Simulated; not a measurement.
# Au2YbSi2, PBE: a self-consistent calculation at fixed positions

Program: an electronic-structure code (development build), plane waves with its own PAW datasets. The cell matches entry 1510465 of the Crystallography Open Database, at 1.044 times its volume per atom.

## Input

Lengths are in Å, energies in eV and positions fractional. Keys for the starting density, mixing and convergence are left out.

```yaml
crystal:
  lattice:
    - [0.0, 4.348797, 0.0]
    - [4.348797, 0.0, 0.0]
    - [2.174398, 2.174398, -5.097435]
  atoms:
    - { symbol: Au, position: [0.75, 0.25, 0.5] }
    - { symbol: Au, position: [0.25, 0.75, 0.5] }
    - { symbol: Yb, position: [0.0, 0.0, 0.0] }
    - { symbol: Si, position: [0.375, 0.375, 0.25] }
    - { symbol: Si, position: [0.625, 0.625, 0.75] }
kpoints:
  mp_grid: { grid: [5, 5, 4], shift: [0.0, 0.0, 0.0] }
magnetization:
  spin_polarized: false
scf:
  occupations: { method: fermi_dirac, width: 0.0538 }
  lower_state_search: "off"
hamiltonian:
  pseudopotentials: { kind: paw }
  xc: pbe
basis:
  ecutwfc: 420
```

## Result

- Free energy: -41367.5994 eV per cell, -8273.5199 eV per atom (its zero depends on the PAW datasets)
- Energy extrapolated to zero smearing: -41367.5773 eV per cell
- Valence electrons: 70
- k-points at the start of the run: 33
- Spin: not polarised

Electrons near each atom are the smooth valence density's integral over a sphere (radii in Å: Au 1.40, Yb 1.40, Si 1.40). The spheres may overlap, only waves up to 11 Å⁻¹ are summed, and the values aren't ionic charges.

| Atom | Electrons |
|---|---|
| Au 1 | 18.06 |
| Au 2 | 18.06 |
| Yb 3 | 21.95 |
| Si 4 | 3.50 |
| Si 5 | 3.50 |

Long-wave Fourier components of the smooth valence density, as its integral over the cell times exp(-iG·r), in electrons:

| h k l | d, Å | Re | Im |
|---|---|---|---|
| 0 0 1 | 5.097 | -11.2 | 0.00 |
| 0 1 0 | 4.000 | 16.1 | 0.00 |
| 0 1 1 | 4.000 | 16.1 | 0.00 |
| 1 0 0 | 4.000 | 16.1 | 0.00 |
| 1 0 1 | 4.000 | 16.1 | 0.00 |
| 1 -1 0 | 3.075 | -5.03 | 0.00 |
| 1 1 1 | 3.075 | -5.03 | 0.00 |
| 0 1 2 | 2.678 | 16.2 | 0.00 |
| 0 1 -1 | 2.678 | 16.2 | 0.00 |
| 1 0 2 | 2.678 | 16.2 | 0.00 |
| 1 0 -1 | 2.678 | 16.2 | 0.00 |
| 1 1 0 | 2.633 | 35.7 | 0.00 |
| 1 1 2 | 2.633 | 35.6 | 0.00 |
| 1 -1 1 | 2.633 | 35.6 | 0.00 |

This state isn't known to be the ground state.
